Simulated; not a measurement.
# O7Rh2Mg2, a composed functional: a self-consistent calculation at fixed positions

Program: an electronic-structure code (development build), plane waves with its own PAW datasets. The cell is disordered. It was generated, and needn't be a real material.

## Input

Lengths are in Å, energies in eV and positions fractional. Keys for the starting density, mixing and convergence are left out.

```yaml
crystal:
  lattice:
    - [5.027784, 0.332911, -0.662838]
    - [-0.158208, 5.234684, -0.689264]
    - [-1.220927, 0.06173, 4.78782]
  atoms:
    - { symbol: O, position: [0.372125, 0.024842, 0.956139] }
    - { symbol: O, position: [0.32686, 0.699876, 0.742652] }
    - { symbol: O, position: [0.448403, 0.151556, 0.324148] }
    - { symbol: O, position: [0.640486, 0.762103, 0.046036] }
    - { symbol: Rh, position: [0.907963, 0.083336, 0.351259] }
    - { symbol: Rh, position: [0.72979, 0.256068, 0.803657] }
    - { symbol: O, position: [0.364606, 0.984471, 0.593132] }
    - { symbol: O, position: [0.25835, 0.356459, 0.675087] }
    - { symbol: O, position: [0.054747, 0.784111, 0.880644] }
    - { symbol: Mg, position: [0.649694, 0.678627, 0.492123] }
    - { symbol: Mg, position: [0.073905, 0.574367, 0.267362] }
kpoints:
  mp_grid: { grid: [4, 4, 4], shift: [0.0, 0.0, 0.5] }
magnetization:
  spin_polarized: false
scf:
  occupations: { method: fermi_dirac }
  lower_state_search: "off"
hamiltonian:
  pseudopotentials: { kind: paw }
  xc: { exchange: r2scan, correlation: pbe }
basis:
  ecutwfc: 500
```

## Result

- Free energy: -20635.1033 eV per cell, -1875.9185 eV per atom (its zero depends on the PAW datasets)
- Energy extrapolated to zero smearing: -20634.9516 eV per cell
- Valence electrons: 96
- k-points at the start of the run: 32
- Spin: not polarised

Electrons near each atom are the smooth valence density's integral over a sphere (radii in Å: O 0.95, Rh 1.40, Mg 1.40). The spheres may overlap, only waves up to 11 Å⁻¹ are summed, and the values aren't ionic charges.

| Atom | Electrons |
|---|---|
| O 1 | 5.38 |
| O 2 | 5.47 |
| O 3 | 5.47 |
| O 4 | 5.51 |
| Rh 5 | 16.01 |
| Rh 6 | 15.96 |
| O 7 | 5.54 |
| O 8 | 5.45 |
| O 9 | 5.43 |
| Mg 10 | 8.92 |
| Mg 11 | 8.99 |

Long-wave Fourier components of the smooth valence density, as its integral over the cell times exp(-iG·r), in electrons:

| h k l | d, Å | Re | Im |
|---|---|---|---|
| 0 1 0 | 5.252 | 10.9 | -3.29 |
| 1 0 0 | 4.721 | -0.65 | 7.42 |
| 0 0 1 | 4.570 | -8.00 | 4.93 |
| 1 0 -1 | 4.127 | -4.07 | 13.5 |
| 0 1 -1 | 3.620 | -4.39 | 6.97 |
| 1 1 0 | 3.535 | 5.10 | 1.01 |
| 1 -1 0 | 3.487 | -10.4 | 2.98 |
| 1 1 -1 | 3.410 | -4.03 | -7.29 |
| 0 1 1 | 3.297 | 3.07 | -1.47 |
| 1 -1 -1 | 3.102 | -17.5 | 1.37 |
| 1 0 1 | 2.809 | 2.53 | -11.9 |
| 0 2 0 | 2.626 | -10.3 | -18.1 |
| 1 -1 1 | 2.530 | -3.60 | -14.8 |
| 2 0 -1 | 2.506 | -0.76 | 16.1 |

This state isn't known to be the ground state.
